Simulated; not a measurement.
# Cs2LiAlF6, PBE: a self-consistent calculation at fixed positions

Program: an electronic-structure code (development build), plane waves with its own PAW datasets. The cell is a known structure type with other elements put in, then strained and with its atoms displaced. It was generated, and needn't be a real material.

## Input

Lengths are in Å, energies in eV and positions fractional. Keys for the starting density, mixing and convergence are left out.

```yaml
crystal:
  lattice:
    - [-0.003075, 3.983206, 3.980621]
    - [3.975908, 0.002503, 3.975043]
    - [3.96702, 3.968742, 0.01139]
  atoms:
    - { symbol: Cs, position: [0.232629, 0.234058, 0.258186] }
    - { symbol: Cs, position: [0.729745, 0.783468, 0.755061] }
    - { symbol: Li, position: [0.504938, 0.49989, 0.525762] }
    - { symbol: Al, position: [0.960135, 0.011163, 0.039528] }
    - { symbol: F, position: [0.758841, 0.219967, 0.242553] }
    - { symbol: F, position: [0.222992, 0.796996, 0.208207] }
    - { symbol: F, position: [0.270675, 0.79456, 0.751171] }
    - { symbol: F, position: [0.756416, 0.236667, 0.760829] }
    - { symbol: F, position: [0.162212, 0.21442, 0.847145] }
    - { symbol: F, position: [0.762824, 0.748196, 0.223022] }
kpoints:
  mp_grid: { grid: [4, 4, 4], shift: [0.0, 0.5, 0.0] }
magnetization:
  spin_polarized: false
scf:
  occupations: { method: gaussian, width: 0.1471 }
  lower_state_search: "off"
hamiltonian:
  pseudopotentials: { kind: paw }
  xc: pbe
basis:
  ecutwfc: 420
```

## Result

- Free energy: -16944.8942 eV per cell, -1694.4894 eV per atom (its zero depends on the PAW datasets)
- Energy extrapolated to zero smearing: -16944.8942 eV per cell
- Valence electrons: 66
- k-points at the start of the run: 32
- Spin: not polarised

Electrons near each atom are the smooth valence density's integral over a sphere (radii in Å: Cs 1.40, Li 1.40, Al 1.40, F 0.96). The spheres may overlap, only waves up to 11 Å⁻¹ are summed, and the values aren't ionic charges.

| Atom | Electrons |
|---|---|
| Cs 1 | 6.85 |
| Cs 2 | 6.85 |
| Li 3 | 3.00 |
| Al 4 | 5.74 |
| F 5 | 6.85 |
| F 6 | 6.82 |
| F 7 | 6.76 |
| F 8 | 6.78 |
| F 9 | 6.88 |
| F 10 | 6.78 |

Long-wave Fourier components of the smooth valence density, as its integral over the cell times exp(-iG·r), in electrons:

| h k l | d, Å | Re | Im |
|---|---|---|---|
| 1 0 0 | 4.597 | 3.69 | 1.35 |
| 1 1 1 | 4.592 | 2.83 | -0.01 |
| 0 1 0 | 4.588 | 7.46 | -0.39 |
| 0 0 1 | 4.575 | 6.13 | -0.73 |
| 1 0 1 | 3.975 | 6.39 | -3.78 |
| 0 1 1 | 3.973 | 5.80 | -0.80 |
| 1 1 0 | 3.972 | 7.19 | -6.56 |
| 2 1 1 | 2.816 | -2.72 | -6.75 |
| 1 -1 0 | 2.814 | -3.00 | 0.92 |
| 1 2 1 | 2.811 | -1.69 | -2.32 |
| 1 0 -1 | 2.807 | -0.06 | -1.56 |
| 1 1 2 | 2.806 | -3.23 | -2.37 |
| 0 1 -1 | 2.804 | -1.05 | -1.54 |
| 2 0 1 | 2.401 | -3.53 | 0.33 |

This state isn't known to be the ground state.
